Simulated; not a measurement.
# SnTiCo, PBEsol with spin-orbit coupling: a self-consistent calculation at fixed positions

Program: an electronic-structure code (development build), plane waves with its own PAW datasets. The cell matches entry 1540334 of the Crystallography Open Database, at 1.012 times its volume per atom.

## Input

Lengths are in Å, energies in eV and positions fractional. Keys for the starting density, mixing and convergence are left out.

```yaml
crystal:
  lattice:
    - [0.0, 3.016681, 3.016681]
    - [3.016681, 0.0, 3.016681]
    - [3.016681, 3.016681, 0.0]
  atoms:
    - { symbol: Sn, position: [0.5, 0.5, 0.5] }
    - { symbol: Ti, position: [0.25, 0.25, 0.25], spin: 1, spin_axis: [0.70711, 0.70711, 0.0] }
    - { symbol: Co, position: [0.0, 0.0, 0.0], spin: 3, spin_axis: [0.70711, 0.70711, 0.0] }
kpoints:
  mp_grid: { grid: [5, 5, 5], shift: [0.0, 0.0, 0.0] }
magnetization:
  noncollinear: true
  spin_orbit: true
scf:
  occupations: { method: gaussian, width: 0.2225 }
hamiltonian:
  pseudopotentials: { kind: paw_fr }
  xc: pbesol
basis:
  ecutwfc: 420
```

## Result

- Free energy: -13518.1728 eV per cell, -4506.0576 eV per atom (its zero depends on the PAW datasets)
- Energy extrapolated to zero smearing: -13518.1344 eV per cell
- Valence electrons: 43
- k-points at the start of the run: 45
- Spin: spinor wavefunctions
- Total spin moment of the cell: about (0.3, 0.3, 0.0) μB

Electrons near each atom are the smooth valence density's integral over a sphere (radii in Å: Sn 1.40, Ti 1.40, Co 1.39). The spheres may overlap, only waves up to 11 Å⁻¹ are summed, and the values aren't ionic charges. The spin moments are the program's own, under a smooth weight round each atom that overlaps its neighbours', so an atom can show some of a neighbour's spin and they needn't add up to the total.

| Atom | Electrons | Spin moment (x, y, z), μB |
|---|---|---|
| Sn 1 | 12.52 | 0.00, 0.00, 0.00 |
| Ti 2 | 11.22 | -0.09, -0.09, 0.00 |
| Co 3 | 16.53 | 0.40, 0.40, 0.00 |

Long-wave Fourier components of the smooth valence density, as its integral over the cell times exp(-iG·r), in electrons:

| h k l | d, Å | Re | Im |
|---|---|---|---|
| 1 1 1 | 3.483 | 4.32 | 8.09 |
| 0 0 1 | 3.483 | 4.32 | -8.09 |
| 0 1 0 | 3.483 | 4.32 | -8.09 |
| 1 0 0 | 3.483 | 4.32 | -8.09 |
| 0 1 1 | 3.017 | 13.5 | 0.00 |
| 1 0 1 | 3.017 | 13.5 | 0.00 |
| 1 1 0 | 3.017 | 13.5 | 0.00 |
| 1 1 2 | 2.133 | 20.9 | 0.00 |
| 1 2 1 | 2.133 | 20.9 | 0.00 |
| 1 -1 0 | 2.133 | 20.9 | 0.00 |
| 2 1 1 | 2.133 | 20.9 | 0.00 |
| 0 1 -1 | 2.133 | 20.9 | 0.00 |
| 1 0 -1 | 2.133 | 20.9 | 0.00 |
| 0 1 2 | 1.819 | 4.21 | 4.17 |

This state isn't known to be the ground state.
